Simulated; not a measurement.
# Ga, PBE: a self-consistent calculation at fixed positions

Program: an electronic-structure code (development build), plane waves with its own PAW datasets. The system is an isolated atom, molecule or cluster in a periodic box.

## Input

Lengths are in Å, energies in eV and positions fractional. Keys for the starting density, mixing and convergence are left out.

```yaml
crystal:
  lattice:
    - [11.21788, 0.0, 0.0]
    - [0.0, 10.973318, 0.0]
    - [0.0, 0.0, 11.61159]
  atoms:
    - { symbol: Ga, position: [0.5, 0.5, 0.5], spin: 1.0 }
kpoints:
  mp_grid: { grid: [1, 1, 1], shift: [0.0, 0.0, 0.0] }
magnetization:
  spin_polarized: true
scf:
  occupations: { method: fermi_dirac, width: 0.0364 }
hamiltonian:
  pseudopotentials: { kind: paw }
  xc: pbe
basis:
  ecutwfc: 420
```

## Result

- Free energy: -3780.3978 eV per cell, -3780.3978 eV per atom (its zero depends on the PAW datasets)
- Energy extrapolated to zero smearing: -3780.3908 eV per cell
- Valence electrons: 13
- k-points at the start of the run: 1 (the crystal's symmetry wasn't imposed)
- Spin: collinear
- Total spin moment of the cell: about 1.0 μB

Electrons near each atom are the smooth valence density's integral over a sphere (radii in Å: Ga 1.40). The spheres may overlap, only waves up to 11 Å⁻¹ are summed, and the values aren't ionic charges. The spin moments are the program's own, from other spheres that don't overlap.

| Atom | Electrons | Spin moment, μB |
|---|---|---|
| Ga 1 | 11.49 | 1.00 |

Long-wave Fourier components of the smooth valence density, as its integral over the cell times exp(-iG·r), in electrons:

| h k l | d, Å | Re | Im |
|---|---|---|---|
| 0 0 1 | 11.612 | -12.5 | 0.00 |
| 1 0 0 | 11.218 | -12.5 | 0.00 |
| 0 1 0 | 10.973 | -12.5 | 0.00 |
| 1 0 1 | 8.068 | 12.2 | 0.00 |
| 1 0 -1 | 8.068 | 12.0 | 0.00 |
| 0 1 1 | 7.975 | 12.0 | 0.00 |
| 0 1 -1 | 7.975 | 12.2 | 0.00 |
| 1 1 0 | 7.844 | 12.2 | 0.00 |
| 1 -1 0 | 7.844 | 12.0 | 0.00 |
| 1 1 1 | 6.500 | -11.8 | 0.00 |
| 1 1 -1 | 6.500 | -11.8 | 0.00 |
| 1 -1 1 | 6.500 | -11.8 | 0.00 |
| 1 -1 -1 | 6.500 | -11.4 | 0.00 |
| 0 0 2 | 5.806 | 11.4 | 0.00 |

This state isn't known to be the ground state.
